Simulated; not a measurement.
# Sr4N4Zn2, a composed functional: a self-consistent calculation at fixed positions

Program: an electronic-structure code (development build), plane waves with its own PAW datasets. The cell is a known structure type with other elements put in, at an estimated volume. It was generated, and needn't be a real material.

## Input

Lengths are in Å, energies in eV and positions fractional. Keys for the starting density, mixing and convergence are left out.

```yaml
crystal:
  lattice:
    - [0.0, 0.0, 5.889646]
    - [5.980026, -3.043073, 2.944823]
    - [5.980026, 3.043073, -2.944823]
  atoms:
    - { symbol: Sr, position: [0.29777, 0.06494, 0.66048] }
    - { symbol: Sr, position: [0.70223, 0.93506, 0.33952] }
    - { symbol: Sr, position: [0.20223, 0.66048, 0.06494] }
    - { symbol: Sr, position: [0.79777, 0.33952, 0.93506] }
    - { symbol: "N", position: [0.29336, 0.81765, 0.40437] }
    - { symbol: "N", position: [0.70664, 0.18235, 0.59563] }
    - { symbol: "N", position: [0.20664, 0.40437, 0.81765] }
    - { symbol: "N", position: [0.79336, 0.59563, 0.18235] }
    - { symbol: Zn, position: [0.25, 0.5, 0.5] }
    - { symbol: Zn, position: [0.75, 0.5, 0.5] }
kpoints:
  mp_grid: { grid: [3, 2, 2], shift: [0, 0, 0] }
magnetization:
  spin_polarized: false
scf:
  occupations: { method: fermi_dirac, width: 0.0179 }
hamiltonian:
  pseudopotentials: { kind: paw }
  xc: { exchange: pbe, correlation: pbe, exx: { coeff: 0.144 } }
basis:
  ecutwfc: 420
```

## Result

The hybrid ran on the mesh above. Its free energy and density were then corrected to a 4×4×4 mesh, by adding the change that a PBE run showed between the two meshes.

- Free energy: -22356.4226 eV per cell, -2235.6423 eV per atom (its zero depends on the PAW datasets)
- Valence electrons: 84
- k-points at the start of the run: 6
- Spin: not polarised

Electrons near each atom are the smooth valence density's integral over a sphere (radii in Å: Sr 1.40, N 1.02, Zn 1.40). The spheres may overlap, only waves up to 11 Å⁻¹ are summed, and the values aren't ionic charges.

| Atom | Electrons |
|---|---|
| Sr 1 | 7.99 |
| Sr 2 | 7.99 |
| Sr 3 | 7.99 |
| Sr 4 | 7.99 |
| N 5 | 4.52 |
| N 6 | 4.52 |
| N 7 | 4.52 |
| N 8 | 4.52 |
| Zn 9 | 11.26 |
| Zn 10 | 11.26 |

Long-wave Fourier components of the smooth valence density, as the integral over the cell of the density times exp(-iG·r), in electrons:

| h k l | d, Å | Re | Im |
|---|---|---|---|
| 0 1 1 | 5.980 | 20.1 | 0.00 |
| 0 0 1 | 5.424 | -19.2 | 0.00 |
| 0 1 0 | 5.424 | -19.2 | 0.00 |
| 1 0 -2 | 3.455 | 5.45 | 0.00 |
| 1 1 1 | 3.455 | 5.46 | 0.00 |
| 1 2 0 | 3.455 | -5.45 | 0.00 |
| 1 -1 -1 | 3.455 | -5.46 | 0.00 |
| 0 1 2 | 3.335 | -20.7 | 0.00 |
| 0 2 1 | 3.335 | -20.7 | 0.00 |
| 0 1 -1 | 3.043 | -10.8 | 0.00 |
| 0 2 2 | 2.990 | -13.9 | 0.00 |
| 2 1 -1 | 2.945 | 15.3 | 0.00 |
| 0 0 2 | 2.712 | 16.1 | 0.00 |
| 0 2 0 | 2.712 | 16.1 | 0.00 |

This state isn't known to be the ground state.
